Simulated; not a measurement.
# DyK3, r2SCAN: a self-consistent calculation at fixed positions

Program: an electronic-structure code (development build), plane waves with its own PAW datasets. The cell is a known structure type with other elements put in, at an estimated volume. It was generated, and needn't be a real material.

## Input

Lengths are in Å, energies in eV and positions fractional. Keys for the starting density, mixing and convergence are left out.

```yaml
crystal:
  lattice:
    - [5.141325, 0.0, 0.0]
    - [0.0, 5.141325, 0.0]
    - [0.0, 0.0, 5.141325]
  atoms:
    - { symbol: Dy, position: [0.0, 0.0, 0.0] }
    - { symbol: K, position: [0.0, 0.5, 0.5] }
    - { symbol: K, position: [0.5, 0.0, 0.5] }
    - { symbol: K, position: [0.5, 0.5, 0.0] }
kpoints:
  mp_grid: { grid: [4, 4, 4], shift: [0.0, 0.0, 0.0] }
magnetization:
  spin_polarized: false
scf:
  occupations: { method: fermi_dirac }
  lower_state_search: "off"
hamiltonian:
  pseudopotentials: { kind: paw }
  xc: r2scan
basis:
  ecutwfc: 500
```

## Result

- Free energy: -15236.7148 eV per cell, -3809.1787 eV per atom (its zero depends on the PAW datasets)
- Energy extrapolated to zero smearing: -15236.4535 eV per cell
- Valence electrons: 47
- k-points at the start of the run: 10
- Spin: not polarised

Electrons near each atom are the smooth valence density's integral over a sphere (radii in Å: Dy 1.40, K 1.40). The spheres may overlap, only waves up to 11 Å⁻¹ are summed, and the values aren't ionic charges.

| Atom | Electrons |
|---|---|
| Dy 1 | 17.88 |
| K 2 | 7.93 |
| K 3 | 7.93 |
| K 4 | 7.93 |

Long-wave Fourier components of the smooth valence density, as its integral over the cell times exp(-iG·r), in electrons:

| h k l | d, Å | Re | Im |
|---|---|---|---|
| 0 0 1 | 5.141 | 9.62 | 0.00 |
| 0 1 0 | 5.141 | 9.62 | 0.00 |
| 1 0 0 | 5.141 | 9.62 | 0.00 |
| 0 1 1 | 3.635 | 8.32 | 0.00 |
| 0 1 -1 | 3.635 | 8.32 | 0.00 |
| 1 0 1 | 3.635 | 8.32 | 0.00 |
| 1 0 -1 | 3.635 | 8.32 | 0.00 |
| 1 1 0 | 3.635 | 8.32 | 0.00 |
| 1 -1 0 | 3.635 | 8.32 | 0.00 |
| 1 1 1 | 2.968 | 27.3 | 0.00 |
| 1 1 -1 | 2.968 | 27.3 | 0.00 |
| 1 -1 1 | 2.968 | 27.3 | 0.00 |
| 1 -1 -1 | 2.968 | 27.3 | 0.00 |
| 0 0 2 | 2.571 | 24.4 | 0.00 |

A later search on this cell and these settings reached a state 115 meV per atom lower, so the state above isn't the ground state.
